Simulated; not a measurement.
# EuSi2Cr2, PBE: a self-consistent calculation at fixed positions

Program: an electronic-structure code (development build), plane waves with its own PAW datasets. The cell is a known structure type with other elements put in, at an estimated volume. It was generated, and needn't be a real material.

## Input

Lengths are in Å, energies in eV and positions fractional. Keys for the starting density, mixing and convergence are left out.

```yaml
crystal:
  lattice:
    - [2.08729533, 3.6152989, 0.0]
    - [-2.08729533, 3.6152989, 0.0]
    - [0.0, 0.0, 7.24787016]
  atoms:
    - { symbol: Eu, position: [0.0, 0.0, 0.0] }
    - { symbol: Si, position: [0.33333, 0.33334, 0.2617] }
    - { symbol: Si, position: [0.66667, 0.66666, 0.7383] }
    - { symbol: Cr, position: [0.33333, 0.33334, 0.6298] }
    - { symbol: Cr, position: [0.66667, 0.66666, 0.3702] }
kpoints:
  mp_grid: { grid: [5, 5, 3], shift: [0.0, 0.0, 0.0] }
magnetization:
  spin_polarized: true
scf:
  occupations: { method: fermi_dirac }
hamiltonian:
  pseudopotentials: { kind: paw }
  xc: pbe
basis:
  ecutwfc: 420
```

## Result

- Free energy: -16793.2106 eV per cell, -3358.6421 eV per atom (its zero depends on the PAW datasets)
- Energy extrapolated to zero smearing: -16793.1359 eV per cell
- Valence electrons: 53
- k-points at the start of the run: 12
- Spin: collinear
- Total spin moment of the cell: about 12.9 μB

Electrons near each atom are the smooth valence density's integral over a sphere (radii in Å: Eu 1.40, Si 1.40, Cr 1.40). The spheres may overlap, only waves up to 11 Å⁻¹ are summed, and the values aren't ionic charges. The spin moments are the program's own, from other spheres that don't overlap.

| Atom | Electrons | Spin moment, μB |
|---|---|---|
| Eu 1 | 14.76 | 6.57 |
| Si 2 | 3.41 | -0.21 |
| Si 3 | 3.41 | -0.21 |
| Cr 4 | 13.09 | 2.98 |
| Cr 5 | 13.09 | 2.98 |

Long-wave Fourier components of the smooth valence density, as its integral over the cell times exp(-iG·r), in electrons:

| h k l | d, Å | Re | Im |
|---|---|---|---|
| 0 0 1 | 7.248 | -3.12 | 0.00 |
| 0 0 2 | 3.624 | 6.46 | 0.00 |
| 0 1 0 | 3.615 | -0.93 | 0.00 |
| 1 0 0 | 3.615 | -0.93 | 0.00 |
| 1 1 0 | 3.615 | -0.93 | 0.00 |
| 0 1 1 | 3.235 | 27.1 | 0.00 |
| 0 1 -1 | 3.235 | 7.06 | 0.00 |
| 1 0 1 | 3.235 | 27.1 | 0.00 |
| 1 0 -1 | 3.235 | 7.06 | 0.00 |
| 1 1 1 | 3.235 | 7.06 | 0.00 |
| 1 1 -1 | 3.235 | 27.1 | 0.00 |
| 0 1 2 | 2.559 | -4.81 | 0.00 |
| 0 1 -2 | 2.559 | 23.6 | 0.00 |
| 1 0 2 | 2.559 | -4.81 | 0.00 |

This state isn't known to be the ground state.
